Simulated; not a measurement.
# GeBaNa2Se4, PBE: a self-consistent calculation at fixed positions

Program: an electronic-structure code (development build), plane waves with its own PAW datasets. The cell is a known structure type with other elements put in, at an estimated volume. It was generated, and needn't be a real material.

## Input

Lengths are in Å, energies in eV and positions fractional. Keys for the starting density, mixing and convergence are left out.

```yaml
crystal:
  lattice:
    - [-3.518395, 3.620587, 4.1141]
    - [3.518395, -3.620587, 4.1141]
    - [3.518395, 3.620587, -4.1141]
  atoms:
    - { symbol: Ge, position: [0.5, 0.5, 0.0] }
    - { symbol: Ba, position: [0.0, 0.0, 0.0] }
    - { symbol: Na, position: [0.7092, 0.2092, 0.5] }
    - { symbol: Na, position: [0.2908, 0.7908, 0.5] }
    - { symbol: Se, position: [0.85125, 0.85325, 0.384] }
    - { symbol: Se, position: [0.46925, 0.46725, 0.616] }
    - { symbol: Se, position: [0.14875, 0.53275, 0.002] }
    - { symbol: Se, position: [0.53075, 0.14675, 0.998] }
kpoints:
  mp_grid: { grid: [4, 4, 4], shift: [0.5, 0.5, 0.5] }
magnetization:
  spin_polarized: false
scf:
  occupations: { method: fermi_dirac, width: 0.0198 }
  lower_state_search: "off"
hamiltonian:
  pseudopotentials: { kind: paw }
  xc: pbe
basis:
  ecutwfc: 420
```

## Result

- Free energy: -35101.9776 eV per cell, -4387.7472 eV per atom (its zero depends on the PAW datasets)
- Energy extrapolated to zero smearing: -35101.9776 eV per cell
- Valence electrons: 106
- k-points at the start of the run: 17
- Spin: not polarised

Electrons near each atom are the smooth valence density's integral over a sphere (radii in Å: Ge 1.40, Ba 1.40, Na 1.40, Se 1.40). The spheres may overlap, only waves up to 11 Å⁻¹ are summed, and the values aren't ionic charges.

| Atom | Electrons |
|---|---|
| Ge 1 | 13.21 |
| Ba 2 | 7.31 |
| Na 3 | 8.46 |
| Na 4 | 8.46 |
| Se 5 | 15.13 |
| Se 6 | 15.13 |
| Se 7 | 15.13 |
| Se 8 | 15.13 |

Long-wave Fourier components of the smooth valence density, as the integral over the cell of the density times exp(-iG·r), in electrons:

| h k l | d, Å | Re | Im |
|---|---|---|---|
| 0 1 -1 | 5.436 | -20.2 | 0.00 |
| 1 0 0 | 5.436 | -20.2 | 0.00 |
| 0 1 0 | 5.348 | -11.9 | 0.00 |
| 1 0 -1 | 5.348 | -11.9 | 0.00 |
| 0 0 1 | 5.046 | 9.70 | 0.00 |
| 1 -1 0 | 5.046 | 9.70 | 0.00 |
| 1 1 -1 | 4.114 | -18.7 | 0.00 |
| 1 -1 1 | 3.621 | -6.63 | 0.00 |
| 1 -1 -1 | 3.518 | -7.41 | 0.00 |
| 0 2 -1 | 3.189 | 23.1 | -35.9 |
| 1 1 0 | 3.189 | 23.1 | 35.9 |
| 1 1 -2 | 3.189 | 23.1 | 35.9 |
| 2 0 -1 | 3.189 | 23.1 | -35.9 |
| 0 1 -2 | 2.998 | 3.29 | -23.5 |

This state isn't known to be the ground state.
